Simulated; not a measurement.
# Cl2Li6, r2SCAN0: a self-consistent calculation at fixed positions

Program: an electronic-structure code (development build), plane waves with its own PAW datasets. The cell is a known structure type with other elements put in, then strained and with its atoms displaced. It was generated, and needn't be a real material.

## Input

Lengths are in Å, energies in eV and positions fractional. Keys for the starting density, mixing and convergence are left out.

```yaml
crystal:
  lattice:
    - [2.23666, 3.863675, -0.085083]
    - [-2.381989, 3.94758, 0.005004]
    - [-0.160379, -0.082308, 8.030724]
  atoms:
    - { symbol: Cl, position: [0.33145, 0.341823, 0.245177] }
    - { symbol: Cl, position: [0.677865, 0.659469, 0.750696] }
    - { symbol: Li, position: [0.006833, 0.006327, 0.24894] }
    - { symbol: Li, position: [0.986082, 0.012881, 0.744981] }
    - { symbol: Li, position: [0.324986, 0.329909, 0.594175] }
    - { symbol: Li, position: [0.664635, 0.672861, 0.095367] }
    - { symbol: Li, position: [0.328648, 0.335317, 0.901934] }
    - { symbol: Li, position: [0.667191, 0.658269, 0.410555] }
kpoints:
  mp_grid: { grid: [3, 3, 1], shift: [0, 0, 0] }
magnetization:
  spin_polarized: false
scf:
  occupations: { method: cold, width: 0.1413 }
hamiltonian:
  pseudopotentials: { kind: paw }
  xc: r2scan0
basis:
  ecutwfc: 500
```

## Result

The hybrid ran on the mesh above. Its free energy and density were then corrected to a 5×5×3 mesh, by adding the change that an r2SCAN run showed between the two meshes.

- Free energy: -3400.7855 eV per cell, -425.0982 eV per atom (its zero depends on the PAW datasets)
- Valence electrons: 32
- k-points at the start of the run: 5
- Spin: not polarised

Electrons near each atom are the smooth valence density's integral over a sphere (radii in Å: Cl 1.28, Li 1.40). The spheres may overlap, only waves up to 11 Å⁻¹ are summed, and the values aren't ionic charges.

| Atom | Electrons |
|---|---|
| Cl 1 | 6.20 |
| Cl 2 | 6.20 |
| Li 3 | 2.57 |
| Li 4 | 2.58 |
| Li 5 | 2.47 |
| Li 6 | 2.46 |
| Li 7 | 2.48 |
| Li 8 | 2.47 |

Long-wave Fourier components of the smooth valence density, as its integral over the cell times exp(-iG·r), in electrons:

| h k l | d, Å | Re | Im |
|---|---|---|---|
| 0 0 1 | 8.025 | 0.06 | 0.11 |
| 0 1 0 | 4.038 | -4.79 | -0.28 |
| 0 0 2 | 4.012 | -10.1 | -0.40 |
| 1 0 0 | 3.908 | -3.79 | 0.12 |
| 1 1 0 | 3.903 | -4.47 | -0.14 |
| 0 1 1 | 3.642 | -3.46 | 0.01 |
| 1 0 -1 | 3.577 | 3.85 | -0.39 |
| 0 1 -1 | 3.573 | 3.36 | -0.01 |
| 1 1 -1 | 3.540 | -3.80 | 0.62 |
| 1 1 1 | 3.480 | 3.49 | -0.16 |
| 1 0 1 | 3.453 | -3.99 | 0.15 |
| 0 1 2 | 2.881 | -1.20 | 0.12 |
| 1 0 -2 | 2.864 | -1.52 | -0.02 |
| 1 1 -2 | 2.828 | -1.62 | -0.29 |

This state isn't known to be the ground state.
